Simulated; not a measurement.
# Se6Mo6Au, LDA: a self-consistent calculation at fixed positions

Program: an electronic-structure code (development build), plane waves with its own PAW datasets. The cell is a known structure type with other elements put in, at an estimated volume. It was generated, and needn't be a real material.

## Input

Lengths are in Å, energies in eV and positions fractional. Keys for the starting density, mixing and convergence are left out.

```yaml
crystal:
  lattice:
    - [0.0, 4.38376491, 0.0]
    - [8.34206102, -2.19188296, 0.0]
    - [4.19823235, 0.0, -7.65236134]
  atoms:
    - { symbol: Se, position: [0.88622, 0.77244, 0.64195] }
    - { symbol: Se, position: [0.11378, 0.22756, 0.35805] }
    - { symbol: Mo, position: [0.71559, 0.43118, 0.6898], spin: 2.0 }
    - { symbol: Mo, position: [0.28441, 0.56882, 0.3102], spin: 2.0 }
    - { symbol: Au, position: [0.0, 0.0, 0.0] }
    - { symbol: Mo, position: [0.84841, 0.69682, 0.37681], spin: 2.0 }
    - { symbol: Mo, position: [0.15159, 0.30318, 0.62319], spin: 2.0 }
    - { symbol: Se, position: [0.81636, 0.63272, 0.09872] }
    - { symbol: Se, position: [0.18364, 0.36728, 0.90128] }
    - { symbol: Se, position: [0.53957, 0.07914, 0.74738] }
    - { symbol: Se, position: [0.46043, 0.92086, 0.25262] }
    - { symbol: Mo, position: [0.68426, 0.36852, 0.4315], spin: 2.0 }
    - { symbol: Mo, position: [0.31574, 0.63148, 0.5685], spin: 2.0 }
kpoints:
  mp_grid: { grid: [4, 3, 3], shift: [0.0, 0.0, 0.0] }
magnetization:
  spin_polarized: true
scf:
  occupations: { method: fermi_dirac }
hamiltonian:
  pseudopotentials: { kind: paw }
  xc: lda
total_charge: -1
basis:
  ecutwfc: 420
```

## Result

- Free energy: -74213.4209 eV per cell, -5708.7247 eV per atom (its zero depends on the PAW datasets)
- Energy extrapolated to zero smearing: -74213.3589 eV per cell
- Valence electrons: 200
- k-points at the start of the run: 19
- Spin: collinear, with every site's spin moment under 0.01 μB

Electrons near each atom are the smooth valence density's integral over a sphere (radii in Å: Se 1.40, Mo 1.40, Au 1.40). The spheres may overlap, only waves up to 11 Å⁻¹ are summed, and the values aren't ionic charges.

| Atom | Electrons |
|---|---|
| Se 1 | 15.11 |
| Se 2 | 15.11 |
| Mo 3 | 13.13 |
| Mo 4 | 13.13 |
| Au 5 | 17.78 |
| Mo 6 | 13.15 |
| Mo 7 | 13.15 |
| Se 8 | 15.09 |
| Se 9 | 15.09 |
| Se 10 | 15.09 |
| Se 11 | 15.09 |
| Mo 12 | 13.13 |
| Mo 13 | 13.13 |

Long-wave Fourier components of the smooth valence density, as its integral over the cell times exp(-iG·r), in electrons:

| h k l | d, Å | Re | Im |
|---|---|---|---|
| 0 0 1 | 7.652 | -27.9 | 0.00 |
| 0 1 1 | 7.336 | 50.5 | 0.00 |
| 0 1 0 | 7.314 | -20.2 | 0.00 |
| 0 1 2 | 4.359 | 18.8 | 0.00 |
| 0 1 -1 | 4.345 | 3.84 | 0.00 |
| 1 -1 0 | 4.199 | 18.9 | 0.00 |
| 1 0 0 | 4.199 | 18.9 | 0.00 |
| 0 2 1 | 4.171 | 22.1 | 0.00 |
| 1 -1 -1 | 3.917 | 6.62 | 0.00 |
| 1 0 1 | 3.917 | 6.62 | 0.00 |
| 0 0 2 | 3.826 | -8.60 | 0.00 |
| 0 2 2 | 3.668 | -14.8 | 0.00 |
| 0 2 0 | 3.657 | -2.43 | 0.00 |
| 1 0 -1 | 3.484 | 15.2 | 0.00 |

This state isn't known to be the ground state.
